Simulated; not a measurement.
# Eu2Ti, PBE: a self-consistent calculation at fixed positions

Program: an electronic-structure code (development build), plane waves with its own PAW datasets. The cell is a known structure type with other elements put in, at an estimated volume. It was generated, and needn't be a real material.

## Input

Lengths are in Å, energies in eV and positions fractional. Keys for the starting density, mixing and convergence are left out.

```yaml
crystal:
  lattice:
    - [2.605426, 4.51273, 0.0]
    - [-2.605426, 4.51273, 0.0]
    - [0.0, 0.0, 3.072762]
  atoms:
    - { symbol: Eu, position: [0.3333, 0.3334, 0.5] }
    - { symbol: Eu, position: [0.6666, 0.6667, 0.5] }
    - { symbol: Ti, position: [0.0, 0.0, 0.0] }
kpoints:
  mp_grid: { grid: [4, 4, 6], shift: [0.0, 0.0, 0.0] }
magnetization:
  spin_polarized: false
scf:
  occupations: { method: fermi_dirac }
  lower_state_search: "off"
hamiltonian:
  pseudopotentials: { kind: paw }
  xc: pbe
basis:
  ecutwfc: 420
```

## Result

- Free energy: -20019.2629 eV per cell, -6673.0876 eV per atom (its zero depends on the PAW datasets)
- Energy extrapolated to zero smearing: -20018.6390 eV per cell
- Valence electrons: 46
- k-points at the start of the run: 28
- Spin: not polarised

Electrons near each atom are the smooth valence density's integral over a sphere (radii in Å: Eu 1.40, Ti 1.40). The spheres may overlap, only waves up to 11 Å⁻¹ are summed, and the values aren't ionic charges.

| Atom | Electrons |
|---|---|
| Eu 1 | 15.01 |
| Eu 2 | 15.01 |
| Ti 3 | 10.64 |

Long-wave Fourier components of the smooth valence density, as its integral over the cell times exp(-iG·r), in electrons:

| h k l | d, Å | Re | Im |
|---|---|---|---|
| 0 1 0 | 4.513 | -3.42 | 0.00 |
| 1 0 0 | 4.513 | -3.42 | 0.00 |
| 1 1 0 | 4.513 | -3.42 | 0.00 |
| 0 0 1 | 3.073 | -12.3 | 0.00 |
| 1 -1 0 | 2.605 | 23.0 | 0.01 |
| 1 2 0 | 2.605 | 23.0 | -0.01 |
| 2 1 0 | 2.605 | 23.0 | 0.01 |
| 0 1 1 | 2.540 | 14.3 | 0.00 |
| 0 1 -1 | 2.540 | 14.3 | 0.00 |
| 1 0 1 | 2.540 | 14.3 | 0.00 |
| 1 0 -1 | 2.540 | 14.3 | 0.00 |
| 1 1 1 | 2.540 | 14.3 | 0.00 |
| 1 1 -1 | 2.540 | 14.3 | 0.00 |
| 0 2 0 | 2.256 | -1.41 | 0.00 |

This state isn't known to be the ground state.
